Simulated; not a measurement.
# Ge2O10Li2Ta2, PBE: a self-consistent calculation at fixed positions

Program: an electronic-structure code (development build), plane waves with its own PAW datasets. The cell is strained, with displaced atoms. It was generated, and needn't be a real material.

## Input

Lengths are in Å, energies in eV and positions fractional. Keys for the starting density, mixing and convergence are left out.

```yaml
crystal:
  lattice:
    - [3.858765, 4.107556, 0.027427]
    - [3.85281, -4.101998, -0.026736]
    - [3.762529, -0.040807, -6.582971]
  atoms:
    - { symbol: Ge, position: [0.377, 0.629185, 0.744369] }
    - { symbol: Ge, position: [0.648868, 0.345792, 0.243414] }
    - { symbol: O, position: [0.69825, 0.727018, 0.657572] }
    - { symbol: O, position: [0.281087, 0.289891, 0.845624] }
    - { symbol: O, position: [0.276819, 0.320653, 0.355686] }
    - { symbol: O, position: [0.699929, 0.70138, 0.137801] }
    - { symbol: O, position: [0.204059, 0.753382, 0.949661] }
    - { symbol: O, position: [0.243395, 0.746333, 0.578095] }
    - { symbol: O, position: [0.752238, 0.22942, 0.070607] }
    - { symbol: O, position: [0.755714, 0.229663, 0.432658] }
    - { symbol: O, position: [0.075, 0.93785, 0.259218] }
    - { symbol: O, position: [0.946824, 0.083793, 0.729279] }
    - { symbol: Li, position: [0.27654, 0.688834, 0.257163] }
    - { symbol: Li, position: [0.699393, 0.313566, 0.746274] }
    - { symbol: Ta, position: [0.984947, 0.982796, 0.018974] }
    - { symbol: Ta, position: [0.995415, 0.986106, 0.515555] }
kpoints:
  mp_grid: { grid: [4, 4, 3], shift: [0.5, 0.5, 0.5] }
magnetization:
  spin_polarized: false
scf:
  occupations: { method: fermi_dirac }
  lower_state_search: "off"
hamiltonian:
  pseudopotentials: { kind: paw }
  xc: pbe
basis:
  ecutwfc: 420
```

## Result

- Free energy: -34548.1885 eV per cell, -2159.2618 eV per atom (its zero depends on the PAW datasets)
- Energy extrapolated to zero smearing: -34548.1885 eV per cell
- Valence electrons: 120
- k-points at the start of the run: 24
- Spin: not polarised

Electrons near each atom are the smooth valence density's integral over a sphere (radii in Å: Ge 1.40, O 0.95, Li 1.40, Ta 1.40). The spheres may overlap, only waves up to 11 Å⁻¹ are summed, and the values aren't ionic charges.

| Atom | Electrons |
|---|---|
| Ge 1 | 15.16 |
| Ge 2 | 15.05 |
| O 3 | 5.92 |
| O 4 | 5.78 |
| O 5 | 5.69 |
| O 6 | 5.79 |
| O 7 | 5.73 |
| O 8 | 5.87 |
| O 9 | 5.91 |
| O 10 | 5.83 |
| O 11 | 5.82 |
| O 12 | 5.83 |
| Li 13 | 3.30 |
| Li 14 | 2.90 |
| Ta 15 | 11.77 |
| Ta 16 | 12.04 |

Long-wave Fourier components of the smooth valence density, as its integral over the cell times exp(-iG·r), in electrons:

| h k l | d, Å | Re | Im |
|---|---|---|---|
| 0 0 1 | 6.583 | -0.61 | -0.03 |
| 1 0 0 | 5.208 | 9.69 | 1.33 |
| 0 1 0 | 5.169 | 7.89 | 0.43 |
| 0 1 1 | 5.164 | -18.6 | -0.58 |
| 1 0 1 | 5.136 | 17.6 | 0.38 |
| 1 -1 0 | 4.104 | 16.7 | 2.35 |
| 1 1 1 | 3.855 | 0.78 | -1.06 |
| 1 -1 -1 | 3.504 | 23.3 | -7.48 |
| 1 0 -1 | 3.493 | -15.4 | 2.90 |
| 1 -1 1 | 3.462 | -23.8 | 0.80 |
| 0 1 -1 | 3.460 | 15.1 | 1.62 |
| 0 1 2 | 3.456 | 39.9 | -0.38 |
| 1 0 2 | 3.428 | 40.3 | -0.16 |
| 1 1 0 | 3.348 | 49.8 | 3.75 |

This state isn't known to be the ground state.
